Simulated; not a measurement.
# Rh2Cr4, PBE0: a self-consistent calculation at fixed positions

Program: an electronic-structure code (development build), plane waves with its own PAW datasets. The cell is a known structure type with other elements put in, at an estimated volume. It was generated, and needn't be a real material.

## Input

Lengths are in Å, energies in eV and positions fractional. Keys for the starting density, mixing and convergence are left out.

```yaml
crystal:
  lattice:
    - [0.0, 3.400676, 3.400676]
    - [3.400676, 0.0, 3.400676]
    - [3.400676, 3.400676, 0.0]
  atoms:
    - { symbol: Rh, position: [0.0, 0.0, 0.0] }
    - { symbol: Rh, position: [0.25, 0.25, 0.25] }
    - { symbol: Cr, position: [0.625, 0.625, 0.625] }
    - { symbol: Cr, position: [0.125, 0.625, 0.625] }
    - { symbol: Cr, position: [0.625, 0.625, 0.125] }
    - { symbol: Cr, position: [0.625, 0.125, 0.625] }
kpoints:
  mp_grid: { grid: [3, 3, 3], shift: [0, 0, 0] }
magnetization:
  spin_polarized: false
scf:
  occupations: { method: fermi_dirac }
hamiltonian:
  pseudopotentials: { kind: paw }
  xc: pbe0
basis:
  ecutwfc: 420
```

## Result

The hybrid ran on the mesh above. Its free energy and density were then corrected to a 5×5×5 mesh, by adding the change that a PBE run showed between the two meshes.

- Free energy: -26311.5357 eV per cell, -4385.2559 eV per atom (its zero depends on the PAW datasets)
- Valence electrons: 90
- k-points at the start of the run: 4
- Spin: not polarised

Electrons near each atom are the smooth valence density's integral over a sphere (radii in Å: Rh 1.40, Cr 1.40). The spheres may overlap, only waves up to 11 Å⁻¹ are summed, and the values aren't ionic charges.

| Atom | Electrons |
|---|---|
| Rh 1 | 16.27 |
| Rh 2 | 16.27 |
| Cr 3 | 13.89 |
| Cr 4 | 13.89 |
| Cr 5 | 13.89 |
| Cr 6 | 13.89 |

Long-wave Fourier components of the smooth valence density, as its integral over the cell times exp(-iG·r), in electrons:

| h k l | d, Å | Re | Im |
|---|---|---|---|
| 0 0 1 | 3.927 | -2.58 | 2.58 |
| 0 1 0 | 3.927 | -2.58 | 2.58 |
| 1 0 0 | 3.927 | -2.58 | 2.58 |
| 1 1 1 | 3.927 | -2.58 | -2.58 |
| 0 1 -1 | 2.405 | 17.3 | 0.00 |
| 1 0 -1 | 2.405 | 17.3 | 0.00 |
| 1 1 2 | 2.405 | 17.3 | 0.00 |
| 1 2 1 | 2.405 | 17.3 | 0.00 |
| 1 -1 0 | 2.405 | 17.3 | 0.00 |
| 2 1 1 | 2.405 | 17.3 | 0.00 |
| 0 1 2 | 2.051 | 16.2 | 16.2 |
| 0 2 1 | 2.051 | 16.2 | 16.2 |
| 1 0 2 | 2.051 | 16.2 | 16.2 |
| 1 1 -1 | 2.051 | 16.2 | -16.2 |

This state isn't known to be the ground state.
